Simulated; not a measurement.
# CaSn3, r2SCAN: a self-consistent calculation at fixed positions

Program: an electronic-structure code (development build), plane waves with its own PAW datasets. The cell is strained, with displaced atoms. It was generated, and needn't be a real material.

## Input

Lengths are in Å, energies in eV and positions fractional. Keys for the starting density, mixing and convergence are left out.

```yaml
crystal:
  lattice:
    - [4.802209, 0.003361, -0.010823]
    - [0.003361, 4.820989, -0.001839]
    - [-0.010823, -0.001839, 4.826943]
  atoms:
    - { symbol: Ca, position: [0.001362, 0.983164, 0.006849] }
    - { symbol: Sn, position: [0.003149, 0.485865, 0.50931] }
    - { symbol: Sn, position: [0.495419, 0.000558, 0.507737] }
    - { symbol: Sn, position: [0.516629, 0.51577, 0.999544] }
kpoints:
  mp_grid: { grid: [4, 4, 4], shift: [0.0, 0.0, 0.0] }
magnetization:
  spin_polarized: false
scf:
  occupations: { method: fermi_dirac }
  lower_state_search: "off"
hamiltonian:
  pseudopotentials: { kind: paw }
  xc: r2scan
basis:
  ecutwfc: 500
```

## Result

- Free energy: -19938.8413 eV per cell, -4984.7103 eV per atom (its zero depends on the PAW datasets)
- Energy extrapolated to zero smearing: -19938.7915 eV per cell
- Valence electrons: 52
- k-points at the start of the run: 36
- Spin: not polarised

Electrons near each atom are the smooth valence density's integral over a sphere (radii in Å: Ca 1.40, Sn 1.40). The spheres may overlap, only waves up to 11 Å⁻¹ are summed, and the values aren't ionic charges.

| Atom | Electrons |
|---|---|
| Ca 1 | 8.41 |
| Sn 2 | 12.14 |
| Sn 3 | 12.15 |
| Sn 4 | 12.15 |

Long-wave Fourier components of the smooth valence density, as the integral over the cell of the density times exp(-iG·r), in electrons:

| h k l | d, Å | Re | Im |
|---|---|---|---|
| 0 0 1 | 4.827 | -3.44 | 0.89 |
| 0 1 0 | 4.821 | -3.41 | 0.88 |
| 1 0 0 | 4.802 | -3.40 | 0.55 |
| 0 1 -1 | 3.412 | -3.04 | 2.75 |
| 1 0 -1 | 3.412 | -2.90 | 1.53 |
| 0 1 1 | 3.410 | -2.89 | 2.01 |
| 1 1 0 | 3.405 | -3.12 | -2.06 |
| 1 -1 0 | 3.400 | -2.90 | -0.07 |
| 1 0 1 | 3.397 | -2.85 | 1.13 |
| 1 1 -1 | 2.787 | 27.7 | 0.70 |
| 1 -1 -1 | 2.783 | 27.9 | -0.20 |
| 1 1 1 | 2.777 | 27.7 | -1.32 |
| 1 -1 1 | 2.776 | 27.7 | -2.21 |
| 0 0 2 | 2.413 | 24.1 | -1.73 |

This state isn't known to be the ground state.
